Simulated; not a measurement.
# Hg4Pt2O8, PBE: a self-consistent calculation at fixed positions

Program: an electronic-structure code (development build), plane waves with its own PAW datasets. The cell is a known structure type with other elements put in, at an estimated volume. It was generated, and needn't be a real material.

## Input

Lengths are in Å, energies in eV and positions fractional. Keys for the starting density, mixing and convergence are left out.

```yaml
crystal:
  lattice:
    - [0.0, 0.0, 5.687124]
    - [4.149608, -4.149608, 2.843562]
    - [4.149608, 4.149608, -2.843562]
  atoms:
    - { symbol: Hg, position: [0.3222, 0.8556, 0.5] }
    - { symbol: Hg, position: [0.1778, 0.5, 0.8556] }
    - { symbol: Hg, position: [0.6778, 0.1444, 0.5] }
    - { symbol: Hg, position: [0.8222, 0.5, 0.1444] }
    - { symbol: Pt, position: [0.1699, 0.0, 0.0] }
    - { symbol: Pt, position: [0.6699, 0.0, 0.0] }
    - { symbol: O, position: [0.248, 0.112, 0.308] }
    - { symbol: O, position: [0.36, 0.692, 0.112] }
    - { symbol: O, position: [0.052, 0.888, 0.692] }
    - { symbol: O, position: [0.94, 0.308, 0.888] }
    - { symbol: O, position: [0.748, 0.692, 0.888] }
    - { symbol: O, position: [0.86, 0.888, 0.308] }
    - { symbol: O, position: [0.552, 0.308, 0.112] }
    - { symbol: O, position: [0.44, 0.112, 0.692] }
kpoints:
  mp_grid: { grid: [4, 3, 3], shift: [0.0, 0.5, 0.5] }
magnetization:
  spin_polarized: false
scf:
  occupations: { method: fermi_dirac }
  lower_state_search: "off"
hamiltonian:
  pseudopotentials: { kind: paw }
  xc: pbe
basis:
  ecutwfc: 420
```

## Result

- Free energy: -84817.0509 eV per cell, -6058.3608 eV per atom (its zero depends on the PAW datasets)
- Energy extrapolated to zero smearing: -84816.8628 eV per cell
- Valence electrons: 164
- k-points at the start of the run: 14
- Spin: not polarised

Electrons near each atom are the smooth valence density's integral over a sphere (radii in Å: Hg 1.40, Pt 1.40, O 0.95). The spheres may overlap, only waves up to 11 Å⁻¹ are summed, and the values aren't ionic charges.

| Atom | Electrons |
|---|---|
| Hg 1 | 18.71 |
| Hg 2 | 18.71 |
| Hg 3 | 18.71 |
| Hg 4 | 18.71 |
| Pt 5 | 17.69 |
| Pt 6 | 17.69 |
| O 7 | 5.67 |
| O 8 | 5.67 |
| O 9 | 5.67 |
| O 10 | 5.67 |
| O 11 | 5.67 |
| O 12 | 5.67 |
| O 13 | 5.67 |
| O 14 | 5.67 |

Long-wave Fourier components of the smooth valence density, as its integral over the cell times exp(-iG·r), in electrons:

| h k l | d, Å | Re | Im |
|---|---|---|---|
| 0 0 1 | 5.868 | 26.6 | 0.00 |
| 0 1 0 | 5.868 | 26.6 | 0.00 |
| 0 1 1 | 4.150 | -22.0 | 0.00 |
| 0 1 -1 | 4.150 | -22.0 | 0.00 |
| 1 0 1 | 3.108 | 29.5 | 9.30 |
| 1 0 -2 | 3.108 | -29.5 | -9.30 |
| 1 1 1 | 3.108 | -29.5 | -9.30 |
| 1 1 -2 | 3.108 | 29.5 | 9.30 |
| 1 2 0 | 3.108 | 29.5 | 9.30 |
| 1 2 -1 | 3.108 | -29.5 | -9.30 |
| 1 -1 0 | 3.108 | -29.5 | -9.30 |
| 1 -1 -1 | 3.108 | 29.5 | 9.30 |
| 0 0 2 | 2.934 | 29.2 | 0.00 |
| 0 2 0 | 2.934 | 29.2 | 0.00 |

This state isn't known to be the ground state.
